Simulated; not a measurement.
# Ge2Au2Mg2As, PBEsol: a self-consistent calculation at fixed positions

Program: an electronic-structure code (development build), plane waves with its own PAW datasets. The cell is a crystal's, with a point defect. It was generated, and needn't be a real material.

## Input

Lengths are in Å, energies in eV and positions fractional. Keys for the starting density, mixing and convergence are left out.

```yaml
crystal:
  lattice:
    - [-3.325608, 0.016401, 3.28076]
    - [3.23213, 0.024417, 3.187282]
    - [0.008017, 6.399829, 0.040818]
  atoms:
    - { symbol: Ge, position: [0.986817, 0.032385, 0.041377] }
    - { symbol: Ge, position: [0.495942, 0.480533, 0.47731] }
    - { symbol: Au, position: [0.001915, 0.49749, 0.255383] }
    - { symbol: Au, position: [0.447284, 0.015312, 0.748471] }
    - { symbol: Mg, position: [0.962301, 0.000154, 0.508827] }
    - { symbol: Mg, position: [0.488383, 0.479042, 0.975807] }
    - { symbol: As, position: [0.42803, 0.050753, 0.270198] }
kpoints:
  mp_grid: { grid: [4, 4, 3], shift: [0.5, 0.5, 0.5] }
magnetization:
  spin_polarized: false
scf:
  occupations: { method: gaussian, width: 0.0165 }
  lower_state_search: "off"
hamiltonian:
  pseudopotentials: { kind: paw }
  xc: pbesol
basis:
  ecutwfc: 420
```

## Result

- Free energy: -43158.5351 eV per cell, -6165.5050 eV per atom (its zero depends on the PAW datasets)
- Energy extrapolated to zero smearing: -43158.5346 eV per cell
- Valence electrons: 101
- k-points at the start of the run: 24
- Spin: not polarised

Electrons near each atom are the smooth valence density's integral over a sphere (radii in Å: Ge 1.40, Au 1.40, Mg 1.40, As 1.40). The spheres may overlap, only waves up to 11 Å⁻¹ are summed, and the values aren't ionic charges.

| Atom | Electrons |
|---|---|
| Ge 1 | 12.89 |
| Ge 2 | 12.96 |
| Au 3 | 18.01 |
| Au 4 | 17.91 |
| Mg 5 | 9.01 |
| Mg 6 | 8.98 |
| As 7 | 14.21 |

Long-wave Fourier components of the smooth valence density, as its integral over the cell times exp(-iG·r), in electrons:

| h k l | d, Å | Re | Im |
|---|---|---|---|
| 0 0 1 | 6.399 | -2.83 | -16.6 |
| 1 0 0 | 4.671 | -10.6 | -8.63 |
| 0 1 0 | 4.539 | 11.6 | -10.4 |
| 1 0 1 | 3.786 | 6.52 | -19.3 |
| 1 0 -1 | 3.760 | 7.30 | 18.1 |
| 0 1 1 | 3.721 | 1.48 | 13.4 |
| 0 1 -1 | 3.683 | 7.45 | -16.0 |
| 1 -1 0 | 3.278 | 2.52 | -9.15 |
| 1 1 0 | 3.233 | -0.91 | -0.86 |
| 0 0 2 | 3.200 | -2.39 | 2.49 |
| 1 -1 -1 | 2.921 | 2.19 | -3.41 |
| 1 -1 1 | 2.914 | -0.35 | 8.09 |
| 1 1 1 | 2.900 | 2.36 | 5.18 |
| 1 1 -1 | 2.871 | 0.60 | -9.95 |

This state isn't known to be the ground state.
